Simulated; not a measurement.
# NbF5Rb2, PBE: a self-consistent calculation at fixed positions

Program: an electronic-structure code (development build), plane waves with its own PAW datasets. The cell is a crystal's, with a point defect. It was generated, and needn't be a real material.

## Input

Lengths are in Å, energies in eV and positions fractional. Keys for the starting density, mixing and convergence are left out.

```yaml
crystal:
  lattice:
    - [3.02218, 5.363446, 0.189489]
    - [-3.065304, 5.388344, 0.186969]
    - [0.001992, 0.17187, 5.042202]
  atoms:
    - { symbol: Nb, position: [0.014249, 0.990881, 0.959685] }
    - { symbol: F, position: [0.187794, 0.702043, 0.15708] }
    - { symbol: F, position: [0.103779, 0.204261, 0.234568] }
    - { symbol: F, position: [0.732969, 0.130351, 0.206337] }
    - { symbol: F, position: [0.826628, 0.324497, 0.835813] }
    - { symbol: F, position: [0.300174, 0.867517, 0.782927] }
    - { symbol: Rb, position: [0.334618, 0.323126, 0.675086] }
    - { symbol: Rb, position: [0.701241, 0.663835, 0.293362] }
kpoints:
  mp_grid: { grid: [4, 4, 4], shift: [0.5, 0.5, 0.5] }
magnetization:
  spin_polarized: false
scf:
  occupations: { method: fermi_dirac }
  lower_state_search: "off"
hamiltonian:
  pseudopotentials: { kind: paw }
  xc: pbe
total_charge: 1
basis:
  ecutwfc: 420
```

## Result

- Free energy: -15139.9365 eV per cell, -1892.4921 eV per atom (its zero depends on the PAW datasets)
- Energy extrapolated to zero smearing: -15139.8585 eV per cell
- Valence electrons: 65
- k-points at the start of the run: 32
- Spin: not polarised

Electrons near each atom are the smooth valence density's integral over a sphere (radii in Å: Nb 1.40, F 0.96, Rb 1.40). The spheres may overlap, only waves up to 11 Å⁻¹ are summed, and the values aren't ionic charges.

| Atom | Electrons |
|---|---|
| Nb 1 | 12.57 |
| F 2 | 6.77 |
| F 3 | 6.65 |
| F 4 | 6.73 |
| F 5 | 6.74 |
| F 6 | 6.83 |
| Rb 7 | 7.42 |
| Rb 8 | 7.43 |

Long-wave Fourier components of the smooth valence density, as its integral over the cell times exp(-iG·r), in electrons:

| h k l | d, Å | Re | Im |
|---|---|---|---|
| 1 1 0 | 5.366 | 15.7 | -7.78 |
| 0 1 0 | 5.314 | 9.30 | -5.70 |
| 1 0 0 | 5.277 | 12.5 | -4.13 |
| 0 0 1 | 5.033 | 15.3 | -4.48 |
| 1 1 1 | 3.804 | 19.4 | 1.32 |
| 0 1 1 | 3.716 | 12.6 | 0.84 |
| 1 0 1 | 3.707 | 19.3 | -4.58 |
| 0 1 -1 | 3.595 | 5.75 | 1.01 |
| 1 0 -1 | 3.580 | 4.44 | 4.11 |
| 1 1 -1 | 3.551 | 11.7 | -4.96 |
| 1 2 0 | 3.095 | 10.6 | 1.57 |
| 2 1 0 | 3.073 | 10.5 | -5.06 |
| 1 -1 0 | 3.044 | -0.88 | 1.67 |
| 1 2 1 | 2.709 | 3.75 | 6.75 |

This state isn't known to be the ground state.
